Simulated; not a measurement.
# I6Tl2Pb2, a composed functional: a self-consistent calculation at fixed positions

Program: an electronic-structure code (development build), plane waves with its own PAW datasets. The cell matches entry 7221381 of the Crystallography Open Database, at 1.036 times its volume per atom.

## Input

Lengths are in Å, energies in eV and positions fractional. Keys for the starting density, mixing and convergence are left out.

```yaml
crystal:
  lattice:
    - [2.34011765, 7.53138404, 0.0]
    - [2.34011765, -7.53138404, 0.0]
    - [0.0, 0.0, -11.99860538]
  atoms:
    - { symbol: I, position: [0.9224, 0.0776, 0.75] }
    - { symbol: I, position: [0.0776, 0.9224, 0.25] }
    - { symbol: Tl, position: [0.2489, 0.7511, 0.75] }
    - { symbol: Tl, position: [0.7511, 0.2489, 0.25] }
    - { symbol: I, position: [0.6436, 0.3564, 0.9435] }
    - { symbol: I, position: [0.3564, 0.6436, 0.4435] }
    - { symbol: I, position: [0.3564, 0.6436, 0.0565] }
    - { symbol: I, position: [0.6436, 0.3564, 0.5565] }
    - { symbol: Pb, position: [0.0, 0.0, 0.0] }
    - { symbol: Pb, position: [0.0, 0.0, 0.5] }
kpoints:
  mp_grid: { grid: [4, 4, 2], shift: [0.5, 0.5, 0.5] }
magnetization:
  spin_polarized: false
scf:
  occupations: { method: fermi_dirac, width: 0.0155 }
  lower_state_search: "off"
hamiltonian:
  pseudopotentials: { kind: paw }
  xc:
    exchange: { pbe: { weight: 1.0, kappa: 0.528, mu: 0.1994 } }
    correlation: pbesol
basis:
  ecutwfc: 420
```

## Result

- Free energy: -91571.0544 eV per cell, -9157.1054 eV per atom (its zero depends on the PAW datasets)
- Energy extrapolated to zero smearing: -91571.0544 eV per cell
- Valence electrons: 156
- k-points at the start of the run: 6
- Spin: not polarised

Electrons near each atom are the smooth valence density's integral over a sphere (radii in Å: I 1.40, Tl 1.40, Pb 1.40). The spheres may overlap, only waves up to 11 Å⁻¹ are summed, and the values aren't ionic charges.

| Atom | Electrons |
|---|---|
| I 1 | 15.07 |
| I 2 | 15.07 |
| Tl 3 | 11.11 |
| Tl 4 | 11.11 |
| I 5 | 15.06 |
| I 6 | 15.06 |
| I 7 | 15.06 |
| I 8 | 15.06 |
| Pb 9 | 11.82 |
| Pb 10 | 11.82 |

Long-wave Fourier components of the smooth valence density, as its integral over the cell times exp(-iG·r), in electrons:

| h k l | d, Å | Re | Im |
|---|---|---|---|
| 1 -1 0 | 7.531 | 4.72 | 0.00 |
| 1 -1 1 | 6.379 | -4.22 | 0.00 |
| 1 -1 -1 | 6.379 | 4.22 | 0.00 |
| 0 0 2 | 5.999 | 16.6 | 0.00 |
| 1 -1 2 | 4.692 | 15.3 | 0.00 |
| 1 -1 -2 | 4.692 | 15.3 | 0.00 |
| 0 1 0 | 4.470 | 10.7 | 0.00 |
| 1 0 0 | 4.470 | 10.7 | 0.00 |
| 0 1 1 | 4.188 | 7.76 | 0.00 |
| 0 1 -1 | 4.188 | -7.76 | 0.00 |
| 1 0 1 | 4.188 | -7.76 | 0.00 |
| 1 0 -1 | 4.188 | 7.76 | 0.00 |
| 2 -2 0 | 3.766 | -16.8 | 0.00 |
| 2 -2 1 | 3.593 | -29.3 | 0.00 |

This state isn't known to be the ground state.
